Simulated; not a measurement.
# NaCrH3, r2SCAN with spin-orbit coupling: a self-consistent calculation at fixed positions

Program: an electronic-structure code (development build), plane waves with its own PAW datasets. The cell is a known structure type with other elements put in, at an estimated volume. It was generated, and needn't be a real material.

## Input

Lengths are in Å, energies in eV and positions fractional. Keys for the starting density, mixing and convergence are left out.

```yaml
crystal:
  lattice:
    - [3.328627, 0.0, 0.0]
    - [0.0, 3.328627, 0.0]
    - [0.0, 0.0, 3.328627]
  atoms:
    - { symbol: Na, position: [0.5, 0.5, 0.5] }
    - { symbol: Cr, position: [0.0, 0.0, 0.0], spin: 3, spin_axis: [0.0, 0.0, 1.0] }
    - { symbol: H, position: [0.0, 0.0, 0.5] }
    - { symbol: H, position: [0.5, 0.0, 0.0] }
    - { symbol: H, position: [0.0, 0.5, 0.0] }
kpoints:
  mp_grid: { grid: [5, 5, 5], shift: [0.0, 0.0, 0.0] }
magnetization:
  noncollinear: true
  spin_orbit: true
scf:
  occupations: { method: fermi_dirac }
hamiltonian:
  pseudopotentials: { kind: paw_fr }
  xc: r2scan
basis:
  ecutwfc: 500
```

## Result

- Free energy: -4918.0795 eV per cell, -983.6159 eV per atom (its zero depends on the PAW datasets)
- Energy extrapolated to zero smearing: -4918.0532 eV per cell
- Valence electrons: 26
- k-points at the start of the run: 18
- Spin: spinor wavefunctions
- Total spin moment of the cell: about (0.0, 0.0, 3.2) μB

Electrons near each atom are the smooth valence density's integral over a sphere (radii in Å: Na 1.40, Cr 1.40, H 0.66). The spheres may overlap, only waves up to 11 Å⁻¹ are summed, and the values aren't ionic charges. The spin moments are the program's own, under a smooth weight round each atom that overlaps its neighbours', so an atom can show some of a neighbour's spin and they needn't add up to the total.

| Atom | Electrons | Spin moment (x, y, z), μB |
|---|---|---|
| Na 1 | 8.57 | 0.00, 0.00, 0.05 |
| Cr 2 | 13.97 | 0.00, 0.00, 2.76 |
| H 3 | 0.79 | 0.00, 0.00, 0.81 |
| H 4 | 0.79 | 0.00, 0.00, 0.81 |
| H 5 | 0.79 | 0.00, 0.00, 0.81 |

Long-wave Fourier components of the smooth valence density, as its integral over the cell times exp(-iG·r), in electrons:

| h k l | d, Å | Re | Im |
|---|---|---|---|
| 0 0 1 | 3.329 | 3.86 | 0.00 |
| 0 1 0 | 3.329 | 3.86 | 0.00 |
| 1 0 0 | 3.329 | 3.86 | 0.00 |
| 0 1 1 | 2.354 | 13.1 | 0.00 |
| 0 1 -1 | 2.354 | 13.1 | 0.00 |
| 1 0 1 | 2.354 | 13.1 | 0.00 |
| 1 0 -1 | 2.354 | 13.1 | 0.00 |
| 1 1 0 | 2.354 | 13.1 | 0.00 |
| 1 -1 0 | 2.354 | 13.1 | 0.00 |
| 1 1 1 | 1.922 | -0.20 | 0.00 |
| 1 1 -1 | 1.922 | -0.20 | 0.00 |
| 1 -1 1 | 1.922 | -0.20 | 0.00 |
| 1 -1 -1 | 1.922 | -0.20 | 0.00 |
| 0 0 2 | 1.664 | 11.0 | 0.00 |

This state isn't known to be the ground state.
